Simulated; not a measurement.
# TbF4BrBi2, PBE: a self-consistent calculation at fixed positions

Program: an electronic-structure code (development build), plane waves with its own PAW datasets. The cell is a known structure type with other elements put in, then strained and with its atoms displaced. It was generated, and needn't be a real material.

## Input

Lengths are in Å, energies in eV and positions fractional. Keys for the starting density, mixing and convergence are left out.

```yaml
crystal:
  lattice:
    - [4.09467, 0.010639, -0.000169]
    - [0.010639, 4.105373, -0.002265]
    - [-0.000398, -0.005345, 9.59726]
  atoms:
    - { symbol: Tb, position: [0.042125, 0.962627, 0.003722] }
    - { symbol: F, position: [0.477556, 0.987848, 0.838058] }
    - { symbol: F, position: [0.959539, 0.532303, 0.856216] }
    - { symbol: F, position: [0.513362, 0.004626, 0.147153] }
    - { symbol: F, position: [0.024598, 0.495491, 0.147568] }
    - { symbol: Br, position: [0.024885, 0.022191, 0.516361] }
    - { symbol: Bi, position: [0.488304, 0.458534, 0.741932] }
    - { symbol: Bi, position: [0.49309, 0.477746, 0.256485] }
kpoints:
  mp_grid: { grid: [5, 5, 2], shift: [0.5, 0.5, 0.5] }
magnetization:
  spin_polarized: false
scf:
  occupations: { method: fermi_dirac }
  lower_state_search: "off"
hamiltonian:
  pseudopotentials: { kind: paw }
  xc: pbe
basis:
  ecutwfc: 420
```

## Result

- Free energy: -40750.4367 eV per cell, -5093.8046 eV per atom (its zero depends on the PAW datasets)
- Energy extrapolated to zero smearing: -40749.9522 eV per cell
- Valence electrons: 84
- k-points at the start of the run: 25
- Spin: not polarised

Electrons near each atom are the smooth valence density's integral over a sphere (radii in Å: Tb 1.40, F 0.96, Br 1.40, Bi 1.40). The spheres may overlap, only waves up to 11 Å⁻¹ are summed, and the values aren't ionic charges.

| Atom | Electrons |
|---|---|
| Tb 1 | 16.90 |
| F 2 | 6.75 |
| F 3 | 6.74 |
| F 4 | 6.74 |
| F 5 | 6.74 |
| Br 6 | 5.96 |
| Bi 7 | 12.72 |
| Bi 8 | 12.74 |

Long-wave Fourier components of the smooth valence density, as its integral over the cell times exp(-iG·r), in electrons:

| h k l | d, Å | Re | Im |
|---|---|---|---|
| 0 0 1 | 9.597 | 26.1 | 0.49 |
| 0 0 2 | 4.799 | -9.82 | -2.30 |
| 0 1 0 | 4.105 | -1.94 | 0.00 |
| 1 0 0 | 4.095 | -2.67 | -5.35 |
| 0 1 -1 | 3.776 | 9.85 | 3.93 |
| 0 1 1 | 3.773 | 9.16 | 5.51 |
| 1 0 -1 | 3.766 | 10.9 | -2.38 |
| 1 0 1 | 3.766 | 9.86 | -2.94 |
| 0 0 3 | 3.199 | -9.62 | -0.97 |
| 0 1 -2 | 3.121 | 31.3 | 6.62 |
| 0 1 2 | 3.118 | 27.6 | 3.83 |
| 1 0 -2 | 3.115 | 33.1 | -1.91 |
| 1 0 2 | 3.115 | 30.7 | -3.21 |
| 1 1 0 | 2.907 | 7.56 | 2.61 |

This state isn't known to be the ground state.
